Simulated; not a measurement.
# Ce2Sn4Ni4, PBE: a self-consistent calculation at fixed positions

Program: an electronic-structure code (development build), plane waves with its own PAW datasets. The cell matches entry 1525303 of the Crystallography Open Database, at 0.993 times its volume per atom.

## Input

Lengths are in Å, energies in eV and positions fractional. Keys for the starting density, mixing and convergence are left out.

```yaml
crystal:
  lattice:
    - [0.0, 0.0, 10.1168895]
    - [-4.42588973, 4.42588973, 0.0]
    - [2.21294486, 2.21294486, -5.05844475]
  atoms:
    - { symbol: Ce, position: [0.0, 0.0, 0.0], spin: 1.0 }
    - { symbol: Ce, position: [0.5, 0.5, 0.0], spin: 1.0 }
    - { symbol: Sn, position: [0.371, 0.0, 0.0] }
    - { symbol: Sn, position: [0.871, 0.5, 0.0] }
    - { symbol: Sn, position: [0.129, 0.5, 0.0] }
    - { symbol: Sn, position: [0.629, 0.0, 0.0] }
    - { symbol: Ni, position: [0.0, 0.75, 0.5], spin: 2.0 }
    - { symbol: Ni, position: [0.5, 0.25, 0.5], spin: 2.0 }
    - { symbol: Ni, position: [0.0, 0.25, 0.5], spin: 2.0 }
    - { symbol: Ni, position: [0.5, 0.75, 0.5], spin: 2.0 }
kpoints:
  mp_grid: { grid: [4, 3, 6], shift: [0.0, 0.0, 0.0] }
magnetization:
  spin_polarized: true
scf:
  occupations: { method: fermi_dirac }
hamiltonian:
  pseudopotentials: { kind: paw }
  xc: pbe
basis:
  ecutwfc: 420
```

## Result

- Free energy: -60611.0726 eV per cell, -6061.1073 eV per atom (its zero depends on the PAW datasets)
- Energy extrapolated to zero smearing: -60610.8055 eV per cell
- Valence electrons: 152
- k-points at the start of the run: 28
- Spin: collinear
- Total spin moment of the cell: about 1.5 μB

Electrons near each atom are the smooth valence density's integral over a sphere (radii in Å: Ce 1.40, Sn 1.40, Ni 1.38). The spheres may overlap, only waves up to 11 Å⁻¹ are summed, and the values aren't ionic charges. The spin moments are the program's own, from other spheres that don't overlap.

| Atom | Electrons | Spin moment, μB |
|---|---|---|
| Ce 1 | 9.26 | 0.71 |
| Ce 2 | 9.26 | 0.71 |
| Sn 3 | 12.57 | 0.00 |
| Sn 4 | 12.57 | 0.00 |
| Sn 5 | 12.57 | 0.00 |
| Sn 6 | 12.57 | 0.00 |
| Ni 7 | 17.73 | -0.01 |
| Ni 8 | 17.73 | -0.01 |
| Ni 9 | 17.73 | -0.01 |
| Ni 10 | 17.73 | -0.01 |

Long-wave Fourier components of the smooth valence density, as the integral over the cell of the density times exp(-iG·r), in electrons:

| h k l | d, Å | Re | Im |
|---|---|---|---|
| 2 0 -1 | 5.058 | -50.6 | 0.00 |
| 1 1 0 | 4.055 | -14.3 | 0.00 |
| 1 1 -1 | 4.055 | -14.3 | 0.00 |
| 1 -1 0 | 4.055 | -14.3 | 0.00 |
| 1 -1 -1 | 4.055 | -14.3 | 0.00 |
| 0 2 0 | 3.130 | -12.3 | 0.00 |
| 0 0 1 | 3.130 | -12.3 | 0.00 |
| 3 1 -2 | 2.682 | 29.6 | 0.00 |
| 3 -1 -2 | 2.682 | 29.6 | 0.00 |
| 3 1 -1 | 2.682 | 29.6 | 0.00 |
| 3 -1 -1 | 2.682 | 29.6 | 0.00 |
| 2 2 -1 | 2.661 | 56.9 | 0.00 |
| 2 -2 -1 | 2.661 | 56.9 | 0.00 |
| 2 0 0 | 2.661 | 56.9 | 0.00 |

This state isn't known to be the ground state. An open f shell has many self-consistent states, and a run often ends in a higher one.
